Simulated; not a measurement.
# Se6Si2Bi2, revPBE: a self-consistent calculation at fixed positions

Program: an electronic-structure code (development build), plane waves with its own PAW datasets. The cell is a known structure type with other elements put in, at an estimated volume. It was generated, and needn't be a real material.

## Input

Lengths are in Å, energies in eV and positions fractional. Keys for the starting density, mixing and convergence are left out.

```yaml
crystal:
  lattice:
    - [-2.935484, 0.0, 6.630555]
    - [6.359318, 0.0, 0.0]
    - [1.711917, 6.24412, 3.315278]
  atoms:
    - { symbol: Se, position: [0.07831, 0.09689, 0.86722] }
    - { symbol: Se, position: [0.94553, 0.46411, 0.13278] }
    - { symbol: Si, position: [0.7241, 0.8051, 0.0478] }
    - { symbol: Si, position: [0.7719, 0.3529, 0.9522] }
    - { symbol: Se, position: [0.51661, 0.96001, 0.10538] }
    - { symbol: Se, position: [0.62199, 0.56539, 0.89462] }
    - { symbol: Se, position: [0.69343, 0.57983, 0.33474] }
    - { symbol: Se, position: [0.02817, 0.41457, 0.66526] }
    - { symbol: Bi, position: [0.11348, 0.0855, 0.35108] }
    - { symbol: Bi, position: [0.46456, 0.93658, 0.64892] }
kpoints:
  mp_grid: { grid: [3, 4, 3], shift: [0.5, 0.5, 0.0] }
magnetization:
  spin_polarized: false
scf:
  occupations: { method: fermi_dirac }
  lower_state_search: "off"
hamiltonian:
  pseudopotentials: { kind: paw }
  xc: revpbe
basis:
  ecutwfc: 420
```

## Result

- Free energy: -58927.8960 eV per cell, -5892.7896 eV per atom (its zero depends on the PAW datasets)
- Energy extrapolated to zero smearing: -58927.7920 eV per cell
- Valence electrons: 134
- k-points at the start of the run: 18
- Spin: not polarised

Electrons near each atom are the smooth valence density's integral over a sphere (radii in Å: Se 1.40, Si 1.40, Bi 1.40). The spheres may overlap, only waves up to 11 Å⁻¹ are summed, and the values aren't ionic charges.

| Atom | Electrons |
|---|---|
| Se 1 | 15.16 |
| Se 2 | 15.16 |
| Si 3 | 4.59 |
| Si 4 | 4.59 |
| Se 5 | 15.42 |
| Se 6 | 15.42 |
| Se 7 | 15.18 |
| Se 8 | 15.18 |
| Bi 9 | 12.61 |
| Bi 10 | 12.61 |

Long-wave Fourier components of the smooth valence density, as its integral over the cell times exp(-iG·r), in electrons:

| h k l | d, Å | Re | Im |
|---|---|---|---|
| 0 0 1 | 6.244 | 18.0 | 0.00 |
| 1 0 0 | 5.856 | 7.88 | 15.0 |
| 1 0 1 | 5.856 | 7.88 | 15.0 |
| 0 1 0 | 5.271 | -5.11 | -3.51 |
| 0 1 1 | 5.271 | 5.11 | 3.51 |
| 1 -1 1 | 4.190 | -13.5 | -0.56 |
| 1 -1 -1 | 4.190 | 13.5 | 0.56 |
| 1 0 2 | 3.526 | -15.3 | 6.82 |
| 1 0 -1 | 3.526 | -15.3 | 6.82 |
| 2 -1 0 | 3.431 | 16.6 | 9.32 |
| 2 -1 1 | 3.431 | -16.6 | -9.32 |
| 0 1 2 | 3.385 | 6.33 | 1.42 |
| 0 1 -1 | 3.385 | -6.33 | -1.42 |
| 2 0 1 | 3.315 | 15.6 | 9.60 |

This state isn't known to be the ground state.
